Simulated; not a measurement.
# Cr2N4H2, a composed functional: a self-consistent calculation at fixed positions

Program: an electronic-structure code (development build), plane waves with its own PAW datasets. The cell is a known structure type with other elements put in, at an estimated volume. It was generated, and needn't be a real material.

## Input

Lengths are in Å, energies in eV and positions fractional. Keys for the starting density, mixing and convergence are left out.

```yaml
crystal:
  lattice:
    - [4.94183877, 0.0, 0.0]
    - [0.0, 4.36749486, 0.0]
    - [0.0, 0.0, 3.00506599]
  atoms:
    - { symbol: Cr, position: [0.0, 0.256, 0.0] }
    - { symbol: Cr, position: [0.5, 0.744, 0.5] }
    - { symbol: "N", position: [0.364, 0.469, 0.0] }
    - { symbol: "N", position: [0.864, 0.531, 0.5] }
    - { symbol: "N", position: [0.667, 0.003, 0.0] }
    - { symbol: "N", position: [0.167, 0.997, 0.5] }
    - { symbol: H, position: [0.5275, 0.211, 0.0] }
    - { symbol: H, position: [0.0275, 0.789, 0.5] }
kpoints:
  mp_grid: { grid: [4, 4, 6], shift: [0.0, 0.0, 0.0] }
magnetization:
  spin_polarized: false
scf:
  occupations: { method: gaussian, width: 0.071 }
  lower_state_search: "off"
hamiltonian:
  pseudopotentials: { kind: paw }
  xc:
    exchange: { pbe: { weight: 1.0, kappa: 0.635, mu: 0.1534 } }
    correlation: lda
basis:
  ecutwfc: 420
```

## Result

- Free energy: -8332.8229 eV per cell, -1041.6029 eV per atom (its zero depends on the PAW datasets)
- Energy extrapolated to zero smearing: -8332.8051 eV per cell
- Valence electrons: 50
- k-points at the start of the run: 36
- Spin: not polarised

Electrons near each atom are the smooth valence density's integral over a sphere (radii in Å: Cr 1.40, N 1.02, H 0.66). The spheres may overlap, only waves up to 11 Å⁻¹ are summed, and the values aren't ionic charges.

| Atom | Electrons |
|---|---|
| Cr 1 | 13.98 |
| Cr 2 | 13.98 |
| N 3 | 4.81 |
| N 4 | 4.81 |
| N 5 | 4.97 |
| N 6 | 4.97 |
| H 7 | 0.85 |
| H 8 | 0.85 |

Long-wave Fourier components of the smooth valence density, as its integral over the cell times exp(-iG·r), in electrons:

| h k l | d, Å | Re | Im |
|---|---|---|---|
| 0 1 0 | 4.367 | -0.32 | 0.00 |
| 1 1 0 | 3.273 | -0.74 | -17.3 |
| 1 -1 0 | 3.273 | 0.74 | 17.3 |
| 1 0 1 | 2.568 | 8.88 | 0.86 |
| 1 0 -1 | 2.568 | 8.88 | 0.86 |
| 0 1 1 | 2.476 | 0.00 | -18.2 |
| 0 1 -1 | 2.476 | 0.00 | -18.2 |
| 2 0 0 | 2.471 | 13.2 | 0.36 |
| 1 1 1 | 2.213 | -0.08 | 7.86 |
| 1 1 -1 | 2.213 | -0.08 | 7.86 |
| 1 -1 1 | 2.213 | -0.08 | 7.86 |
| 1 -1 -1 | 2.213 | -0.08 | 7.86 |
| 0 2 0 | 2.184 | -5.73 | 0.00 |
| 2 1 0 | 2.151 | -2.10 | -8.60 |

This state isn't known to be the ground state.
